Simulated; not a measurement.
# P2W4, r2SCAN: a self-consistent calculation at fixed positions

Program: an electronic-structure code (development build), plane waves with its own PAW datasets. The cell is a known structure type with other elements put in, at an estimated volume. It was generated, and needn't be a real material.

## Input

Lengths are in Å, energies in eV and positions fractional. Keys for the starting density, mixing and convergence are left out.

```yaml
crystal:
  lattice:
    - [4.95275675, 0.0, 0.0]
    - [0.0, 4.95275675, 0.0]
    - [0.0, 0.0, 3.15862532]
  atoms:
    - { symbol: P, position: [0.0, 0.0, 0.0] }
    - { symbol: P, position: [0.5, 0.5, 0.5] }
    - { symbol: W, position: [0.3058, 0.3058, 0.0] }
    - { symbol: W, position: [0.1942, 0.8058, 0.5] }
    - { symbol: W, position: [0.6942, 0.6942, 0.0] }
    - { symbol: W, position: [0.8058, 0.1942, 0.5] }
kpoints:
  mp_grid: { grid: [4, 4, 6], shift: [0.0, 0.0, 0.0] }
magnetization:
  spin_polarized: false
scf:
  occupations: { method: fermi_dirac, width: 0.0362 }
  lower_state_search: "off"
hamiltonian:
  pseudopotentials: { kind: paw }
  xc: r2scan
basis:
  ecutwfc: 500
```

## Result

- Free energy: -43095.7993 eV per cell, -7182.6332 eV per atom (its zero depends on the PAW datasets)
- Energy extrapolated to zero smearing: -43095.7844 eV per cell
- Valence electrons: 66
- k-points at the start of the run: 24
- Spin: not polarised

Electrons near each atom are the smooth valence density's integral over a sphere (radii in Å: P 1.39, W 1.40). The spheres may overlap, only waves up to 11 Å⁻¹ are summed, and the values aren't ionic charges.

| Atom | Electrons |
|---|---|
| P 1 | 8.06 |
| P 2 | 8.06 |
| W 3 | 13.50 |
| W 4 | 13.50 |
| W 5 | 13.50 |
| W 6 | 13.50 |

Long-wave Fourier components of the smooth valence density, as its integral over the cell times exp(-iG·r), in electrons:

| h k l | d, Å | Re | Im |
|---|---|---|---|
| 1 1 0 | 3.502 | 9.01 | 0.00 |
| 1 -1 0 | 3.502 | 9.01 | 0.00 |
| 0 1 1 | 2.663 | -5.97 | 0.00 |
| 0 1 -1 | 2.663 | -5.97 | 0.00 |
| 1 0 1 | 2.663 | -5.97 | 0.00 |
| 1 0 -1 | 2.663 | -5.97 | 0.00 |
| 0 2 0 | 2.476 | -15.1 | 0.00 |
| 2 0 0 | 2.476 | -15.1 | 0.00 |
| 1 1 1 | 2.346 | -18.6 | 0.00 |
| 1 1 -1 | 2.346 | -18.6 | 0.00 |
| 1 -1 1 | 2.346 | 18.6 | 0.00 |
| 1 -1 -1 | 2.346 | 18.6 | 0.00 |
| 1 2 0 | 2.215 | 11.6 | 0.00 |
| 1 -2 0 | 2.215 | -11.6 | 0.00 |

This state isn't known to be the ground state.
